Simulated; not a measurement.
# NaCl, PBEsol: a self-consistent calculation at fixed positions

Program: an electronic-structure code (development build), plane waves with its own PAW datasets. The cell matches entry 9003314 of the Crystallography Open Database, at 1.042 times its volume per atom.

## Input

Lengths are in Å, energies in eV and positions fractional. Keys for the starting density, mixing and convergence are left out.

```yaml
crystal:
  lattice:
    - [0.0, 2.9360021, 2.9360021]
    - [2.9360021, 0.0, 2.9360021]
    - [2.9360021, 2.9360021, 0.0]
  atoms:
    - { symbol: Na, position: [0.0, 0.0, 0.0] }
    - { symbol: Cl, position: [0.5, 0.5, 0.5] }
kpoints:
  mp_grid: { grid: [5, 5, 5], shift: [0.0, 0.0, 0.0] }
magnetization:
  spin_polarized: false
scf:
  occupations: { method: methfessel_paxton, width: 0.0134 }
  lower_state_search: "off"
hamiltonian:
  pseudopotentials: { kind: paw }
  xc: pbesol
basis:
  ecutwfc: 420
```

## Result

- Free energy: -2540.2242 eV per cell, -1270.1121 eV per atom (its zero depends on the PAW datasets)
- Energy extrapolated to zero smearing: -2540.2242 eV per cell
- Valence electrons: 16
- k-points at the start of the run: 10
- Spin: not polarised

Electrons near each atom are the smooth valence density's integral over a sphere (radii in Å: Na 1.40, Cl 1.28). The spheres may overlap, only waves up to 11 Å⁻¹ are summed, and the values aren't ionic charges.

| Atom | Electrons |
|---|---|
| Na 1 | 8.18 |
| Cl 2 | 6.19 |

Long-wave Fourier components of the smooth valence density, as its integral over the cell times exp(-iG·r), in electrons:

| h k l | d, Å | Re | Im |
|---|---|---|---|
| 0 0 1 | 3.390 | 2.80 | 0.00 |
| 0 1 0 | 3.390 | 2.80 | 0.00 |
| 1 0 0 | 3.390 | 2.80 | 0.00 |
| 1 1 1 | 3.390 | 2.80 | 0.00 |
| 0 1 1 | 2.936 | 10.0 | 0.00 |
| 1 0 1 | 2.936 | 10.0 | 0.00 |
| 1 1 0 | 2.936 | 10.0 | 0.00 |
| 1 2 1 | 2.076 | 7.02 | 0.00 |
| 2 1 1 | 2.076 | 7.02 | 0.00 |
| 0 1 -1 | 2.076 | 7.02 | 0.00 |
| 1 0 -1 | 2.076 | 7.02 | 0.00 |
| 1 1 2 | 2.076 | 7.02 | 0.00 |
| 1 -1 0 | 2.076 | 7.02 | 0.00 |
| 0 1 2 | 1.770 | 4.02 | 0.00 |

This state isn't known to be the ground state.
